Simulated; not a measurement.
# Mg2Si2O5Cl, LDA: a self-consistent calculation at fixed positions

Program: an electronic-structure code (development build), plane waves with its own PAW datasets. The cell is a crystal's, with a point defect. It was generated, and needn't be a real material.

## Input

Lengths are in Å, energies in eV and positions fractional. Keys for the starting density, mixing and convergence are left out.

```yaml
crystal:
  lattice:
    - [2.402817, 4.330981, 0.036753]
    - [-2.499913, 4.38704, -0.037887]
    - [-2.396213, 1.480403, 4.671317]
  atoms:
    - { symbol: Mg, position: [0.329625, 0.297278, 0.056259] }
    - { symbol: Mg, position: [0.649173, 0.718804, 0.960738] }
    - { symbol: Si, position: [0.171526, 0.654508, 0.481838] }
    - { symbol: Si, position: [0.842062, 0.326367, 0.513755] }
    - { symbol: O, position: [0.527818, 0.248138, 0.709161] }
    - { symbol: O, position: [0.173068, 0.862614, 0.717525] }
    - { symbol: O, position: [0.9535, 0.502119, 0.657445] }
    - { symbol: O, position: [0.351259, 0.830778, 0.24539] }
    - { symbol: Cl, position: [0.804895, 0.128347, 0.309182] }
    - { symbol: O, position: [0.972189, 0.580296, 0.235047] }
kpoints:
  mp_grid: { grid: [5, 5, 4], shift: [0.5, 0.5, 0.0] }
magnetization:
  spin_polarized: false
scf:
  occupations: { method: fermi_dirac }
  lower_state_search: "off"
hamiltonian:
  pseudopotentials: { kind: paw }
  xc: lda
total_charge: 1
basis:
  ecutwfc: 420
```

## Result

- Free energy: -8857.3099 eV per cell, -885.7310 eV per atom (its zero depends on the PAW datasets)
- Energy extrapolated to zero smearing: -8857.3099 eV per cell
- Valence electrons: 64
- k-points at the start of the run: 51
- Spin: not polarised

Electrons near each atom are the smooth valence density's integral over a sphere (radii in Å: Mg 1.40, Si 1.40, O 0.95, Cl 1.28). The spheres may overlap, only waves up to 11 Å⁻¹ are summed, and the values aren't ionic charges.

| Atom | Electrons |
|---|---|
| Mg 1 | 9.38 |
| Mg 2 | 9.67 |
| Si 3 | 6.56 |
| Si 4 | 5.75 |
| O 5 | 5.78 |
| O 6 | 5.73 |
| O 7 | 5.91 |
| O 8 | 5.75 |
| Cl 9 | 6.91 |
| O 10 | 5.80 |

Long-wave Fourier components of the smooth valence density, as its integral over the cell times exp(-iG·r), in electrons:

| h k l | d, Å | Re | Im |
|---|---|---|---|
| 0 0 1 | 4.707 | 4.91 | -1.49 |
| 1 1 0 | 4.164 | -6.72 | 1.25 |
| 0 1 1 | 4.095 | -0.55 | 1.13 |
| 1 0 0 | 4.082 | -0.75 | -1.72 |
| 0 1 0 | 3.725 | -5.86 | 2.69 |
| 1 1 1 | 3.709 | -12.2 | -0.19 |
| 1 0 -1 | 3.588 | -10.0 | -0.27 |
| 1 0 1 | 2.747 | -10.8 | -2.64 |
| 1 1 -1 | 2.743 | -9.17 | -2.40 |
| 0 1 2 | 2.697 | -10.2 | 3.00 |
| 1 2 1 | 2.524 | 2.71 | -0.64 |
| 2 1 0 | 2.475 | 2.23 | -4.54 |
| 1 -1 -1 | 2.450 | 7.89 | 0.62 |
| 0 1 -1 | 2.392 | -2.61 | 2.04 |

This state isn't known to be the ground state.
